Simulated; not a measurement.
# Cs2InAgCl6, PBEsol with spin-orbit coupling: a self-consistent calculation at fixed positions

Program: an electronic-structure code (development build), plane waves with its own PAW datasets. The cell matches entry 1546186 of the Crystallography Open Database, at 1.028 times its volume per atom.

## Input

Lengths are in Å, energies in eV and positions fractional. Keys for the starting density, mixing and convergence are left out.

```yaml
crystal:
  lattice:
    - [0.0, 5.283037, 5.283037]
    - [5.283037, 0.0, 5.283037]
    - [5.283037, 5.283037, 0.0]
  atoms:
    - { symbol: Cs, position: [0.25, 0.25, 0.25] }
    - { symbol: Cs, position: [0.75, 0.75, 0.75] }
    - { symbol: In, position: [0.0, 0.0, 0.0] }
    - { symbol: Ag, position: [0.5, 0.5, 0.5] }
    - { symbol: Cl, position: [0.76021, 0.23979, 0.23979] }
    - { symbol: Cl, position: [0.23979, 0.76021, 0.23979] }
    - { symbol: Cl, position: [0.23979, 0.76021, 0.76021] }
    - { symbol: Cl, position: [0.76021, 0.23979, 0.76021] }
    - { symbol: Cl, position: [0.23979, 0.23979, 0.76021] }
    - { symbol: Cl, position: [0.76021, 0.76021, 0.23979] }
kpoints:
  mp_grid: { grid: [3, 3, 3], shift: [0.0, 0.0, 0.0] }
magnetization:
  noncollinear: true
  spin_orbit: true
scf:
  occupations: { method: fermi_dirac }
hamiltonian:
  pseudopotentials: { kind: paw_fr }
  xc: pbesol
basis:
  ecutwfc: 420
```

## Result

- Free energy: -30610.5073 eV per cell, -3061.0507 eV per atom (its zero depends on the PAW datasets)
- Energy extrapolated to zero smearing: -30610.5064 eV per cell
- Valence electrons: 92
- k-points at the start of the run: 4
- Spin: spinor wavefunctions, with every site's spin moment under 0.01 μB

Electrons near each atom are the smooth valence density's integral over a sphere (radii in Å: Cs 1.40, In 1.40, Ag 1.40, Cl 1.28). The spheres may overlap, only waves up to 11 Å⁻¹ are summed, and the values aren't ionic charges.

| Atom | Electrons |
|---|---|
| Cs 1 | 6.67 |
| Cs 2 | 6.67 |
| In 3 | 11.39 |
| Ag 4 | 17.83 |
| Cl 5 | 6.20 |
| Cl 6 | 6.20 |
| Cl 7 | 6.20 |
| Cl 8 | 6.20 |
| Cl 9 | 6.20 |
| Cl 10 | 6.20 |

Long-wave Fourier components of the smooth valence density, as its integral over the cell times exp(-iG·r), in electrons:

| h k l | d, Å | Re | Im |
|---|---|---|---|
| 0 0 1 | 6.100 | -3.69 | 0.00 |
| 0 1 0 | 6.100 | -3.69 | 0.00 |
| 1 0 0 | 6.100 | -3.69 | 0.00 |
| 1 1 1 | 6.100 | -3.69 | 0.00 |
| 0 1 1 | 5.283 | 26.1 | 0.00 |
| 1 0 1 | 5.283 | 26.1 | 0.00 |
| 1 1 0 | 5.283 | 26.1 | 0.00 |
| 0 1 -1 | 3.736 | 22.7 | 0.00 |
| 1 0 -1 | 3.736 | 22.7 | 0.00 |
| 1 1 2 | 3.736 | 22.7 | 0.00 |
| 1 2 1 | 3.736 | 22.7 | 0.00 |
| 1 -1 0 | 3.736 | 22.7 | 0.00 |
| 2 1 1 | 3.736 | 22.7 | 0.00 |
| 0 1 2 | 3.186 | -5.82 | 0.00 |

This state isn't known to be the ground state.
